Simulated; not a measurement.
# F4Ge, r2SCAN: a self-consistent calculation at fixed positions

Program: an electronic-structure code (development build), plane waves with its own PAW datasets. The cell is a slab in vacuum. It was generated, and needn't be a real material.

## Input

Lengths are in Å, energies in eV and positions fractional. Keys for the starting density, mixing and convergence are left out.

```yaml
crystal:
  lattice:
    - [4.6581, 0.0, 0.0]
    - [-1.537096, -4.488651, 0.0]
    - [0.0, 0.0, 19.4789741]
  atoms:
    - { symbol: F, position: [0.074806, 0.059201, 0.50159374] }
    - { symbol: F, position: [0.549897, 0.918909, 0.43636795] }
    - { symbol: F, position: [0.903948, 0.547752, 0.43718486] }
    - { symbol: F, position: [0.551445, 0.562479, 0.56363205] }
    - { symbol: Ge, position: [0.905303, 0.902132, 0.43925199] }
kpoints:
  mp_grid: { grid: [4, 4, 1], shift: [0.0, 0.5, 0.0] }
magnetization:
  spin_polarized: false
scf:
  occupations: { method: gaussian, width: 0.0711 }
  lower_state_search: "off"
hamiltonian:
  pseudopotentials: { kind: paw }
  xc: r2scan
efield:
  axis: 3
  dipole_correction: true
basis:
  ecutwfc: 500
```

## Result

- Free energy: -7535.9240 eV per cell, -1507.1848 eV per atom (its zero depends on the PAW datasets)
- Energy extrapolated to zero smearing: -7535.9021 eV per cell
- Valence electrons: 42
- k-points at the start of the run: 8
- Spin: not polarised

Electrons near each atom are the smooth valence density's integral over a sphere (radii in Å: F 0.96, Ge 1.40). The spheres may overlap, only waves up to 11 Å⁻¹ are summed, and the values aren't ionic charges.

| Atom | Electrons |
|---|---|
| F 1 | 6.92 |
| F 2 | 6.77 |
| F 3 | 6.77 |
| F 4 | 6.42 |
| Ge 5 | 15.88 |

Long-wave Fourier components of the smooth valence density, as its integral over the cell times exp(-iG·r), in electrons:

| h k l | d, Å | Re | Im |
|---|---|---|---|
| 0 0 1 | 19.479 | -39.0 | -7.57 |
| 0 0 2 | 9.739 | 30.8 | 13.6 |
| 0 0 3 | 6.493 | -19.1 | -17.1 |
| 0 0 4 | 4.870 | 6.38 | 17.6 |
| 0 1 0 | 4.489 | 8.52 | 11.5 |
| 1 0 0 | 4.407 | 7.91 | 10.9 |
| 0 1 1 | 4.374 | -4.92 | -15.8 |
| 0 1 -1 | 4.374 | -11.7 | -4.98 |
| 1 0 1 | 4.298 | -4.07 | -15.1 |
| 1 0 -1 | 4.298 | -11.4 | -4.45 |
| 0 1 2 | 4.077 | 1.55 | 17.0 |
| 0 1 -2 | 4.077 | 13.8 | -2.47 |
| 1 0 2 | 4.015 | 0.60 | 16.3 |
| 1 0 -2 | 4.015 | 13.9 | -2.92 |

This state isn't known to be the ground state.
